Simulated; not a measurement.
# Bi4RbS7, a composed functional: a self-consistent calculation at fixed positions

Program: an electronic-structure code (development build), plane waves with its own PAW datasets. The cell is a known structure type with other elements put in, at an estimated volume. It was generated, and needn't be a real material.

## Input

Lengths are in Å, energies in eV and positions fractional. Keys for the starting density, mixing and convergence are left out.

```yaml
crystal:
  lattice:
    - [0.0, 4.080765, 0.0]
    - [6.638182, -2.040383, 0.0]
    - [3.09726, 0.0, -11.760066]
  atoms:
    - { symbol: Bi, position: [0.12159, 0.24318, 0.07234] }
    - { symbol: Bi, position: [0.87841, 0.75682, 0.92766] }
    - { symbol: Bi, position: [0.3212, 0.6424, 0.33743] }
    - { symbol: Bi, position: [0.6788, 0.3576, 0.66257] }
    - { symbol: Rb, position: [0.0, 0.0, 0.5] }
    - { symbol: S, position: [0.969, 0.938, 0.3005] }
    - { symbol: S, position: [0.031, 0.062, 0.6995] }
    - { symbol: S, position: [0.2574, 0.5148, 0.8559] }
    - { symbol: S, position: [0.7426, 0.4852, 0.1441] }
    - { symbol: S, position: [0.351, 0.702, 0.5473] }
    - { symbol: S, position: [0.649, 0.298, 0.4527] }
    - { symbol: S, position: [0.5, 0.0, 0.0] }
kpoints:
  mp_grid: { grid: [5, 3, 2], shift: [0.0, 0.5, 0.0] }
magnetization:
  spin_polarized: false
scf:
  occupations: { method: gaussian, width: 0.1843 }
  lower_state_search: "off"
hamiltonian:
  pseudopotentials: { kind: paw }
  xc: { exchange: r2scan, correlation: pbe }
basis:
  ecutwfc: 500
```

## Result

- Free energy: -59258.5526 eV per cell, -4938.2127 eV per atom (its zero depends on the PAW datasets)
- Energy extrapolated to zero smearing: -59258.5009 eV per cell
- Valence electrons: 111
- k-points at the start of the run: 16
- Spin: not polarised

Electrons near each atom are the smooth valence density's integral over a sphere (radii in Å: Bi 1.40, Rb 1.40, S 1.32). The spheres may overlap, only waves up to 11 Å⁻¹ are summed, and the values aren't ionic charges.

| Atom | Electrons |
|---|---|
| Bi 1 | 12.51 |
| Bi 2 | 12.51 |
| Bi 3 | 12.51 |
| Bi 4 | 12.51 |
| Rb 5 | 7.78 |
| S 6 | 5.27 |
| S 7 | 5.27 |
| S 8 | 5.22 |
| S 9 | 5.22 |
| S 10 | 5.29 |
| S 11 | 5.29 |
| S 12 | 5.27 |

Long-wave Fourier components of the smooth valence density, as its integral over the cell times exp(-iG·r), in electrons:

| h k l | d, Å | Re | Im |
|---|---|---|---|
| 0 0 1 | 11.760 | 0.44 | 0.00 |
| 0 1 0 | 6.419 | -5.91 | 0.00 |
| 0 1 1 | 6.356 | 6.38 | 0.00 |
| 0 0 2 | 5.880 | 13.9 | 0.00 |
| 0 1 -1 | 5.113 | -4.59 | 0.00 |
| 0 1 2 | 5.019 | -20.3 | 0.00 |
| 0 0 3 | 3.920 | 16.2 | 0.00 |
| 1 0 0 | 3.889 | 9.89 | 0.00 |
| 1 -1 0 | 3.889 | 9.89 | 0.00 |
| 0 1 -2 | 3.872 | 36.7 | 0.00 |
| 0 1 3 | 3.804 | -25.1 | 0.00 |
| 1 -1 -1 | 3.780 | -2.38 | 0.00 |
| 1 0 1 | 3.780 | -2.38 | 0.00 |
| 1 0 -1 | 3.610 | 20.6 | 0.00 |

This state isn't known to be the ground state.
